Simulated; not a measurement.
# ZrBaO3, a composed functional: a self-consistent calculation at fixed positions

Program: an electronic-structure code (development build), plane waves with its own PAW datasets. The cell matches entry 1538369 of the Crystallography Open Database, at 0.970 times its volume per atom.

## Input

Lengths are in Å, energies in eV and positions fractional. Keys for the starting density, mixing and convergence are left out.

```yaml
crystal:
  lattice:
    - [4.13977148, 0.0, 0.0]
    - [0.0, 4.13977148, 0.0]
    - [0.0, 0.0, 4.13977148]
  atoms:
    - { symbol: Zr, position: [0.0, 0.0, 0.0] }
    - { symbol: Ba, position: [0.5, 0.5, 0.5] }
    - { symbol: O, position: [0.5, 0.0, 0.0] }
    - { symbol: O, position: [0.0, 0.5, 0.0] }
    - { symbol: O, position: [0.0, 0.0, 0.5] }
kpoints:
  mp_grid: { grid: [4, 4, 4], shift: [0.0, 0.0, 0.0] }
magnetization:
  spin_polarized: false
scf:
  occupations: { method: fermi_dirac, width: 0.1062 }
  lower_state_search: "off"
hamiltonian:
  pseudopotentials: { kind: paw }
  xc: { exchange: pbe, correlation: none }
basis:
  ecutwfc: 420
```

## Result

- Free energy: -11682.7526 eV per cell, -2336.5505 eV per atom (its zero depends on the PAW datasets)
- Energy extrapolated to zero smearing: -11682.7526 eV per cell
- Valence electrons: 40
- k-points at the start of the run: 10
- Spin: not polarised

Electrons near each atom are the smooth valence density's integral over a sphere (radii in Å: Zr 1.40, Ba 1.40, O 0.95). The spheres may overlap, only waves up to 11 Å⁻¹ are summed, and the values aren't ionic charges.

| Atom | Electrons |
|---|---|
| Zr 1 | 10.59 |
| Ba 2 | 7.40 |
| O 3 | 5.78 |
| O 4 | 5.78 |
| O 5 | 5.78 |

Long-wave Fourier components of the smooth valence density, as its integral over the cell times exp(-iG·r), in electrons:

| h k l | d, Å | Re | Im |
|---|---|---|---|
| 0 0 1 | 4.140 | 7.70 | 0.00 |
| 0 1 0 | 4.140 | 7.70 | 0.00 |
| 1 0 0 | 4.140 | 7.70 | 0.00 |
| 0 1 1 | 2.927 | 4.48 | 0.00 |
| 0 1 -1 | 2.927 | 4.48 | 0.00 |
| 1 0 1 | 2.927 | 4.48 | 0.00 |
| 1 0 -1 | 2.927 | 4.48 | 0.00 |
| 1 1 0 | 2.927 | 4.48 | 0.00 |
| 1 -1 0 | 2.927 | 4.48 | 0.00 |
| 1 1 1 | 2.390 | -9.04 | 0.00 |
| 1 1 -1 | 2.390 | -9.04 | 0.00 |
| 1 -1 1 | 2.390 | -9.04 | 0.00 |
| 1 -1 -1 | 2.390 | -9.04 | 0.00 |
| 0 0 2 | 2.070 | 14.2 | 0.00 |

This state isn't known to be the ground state.
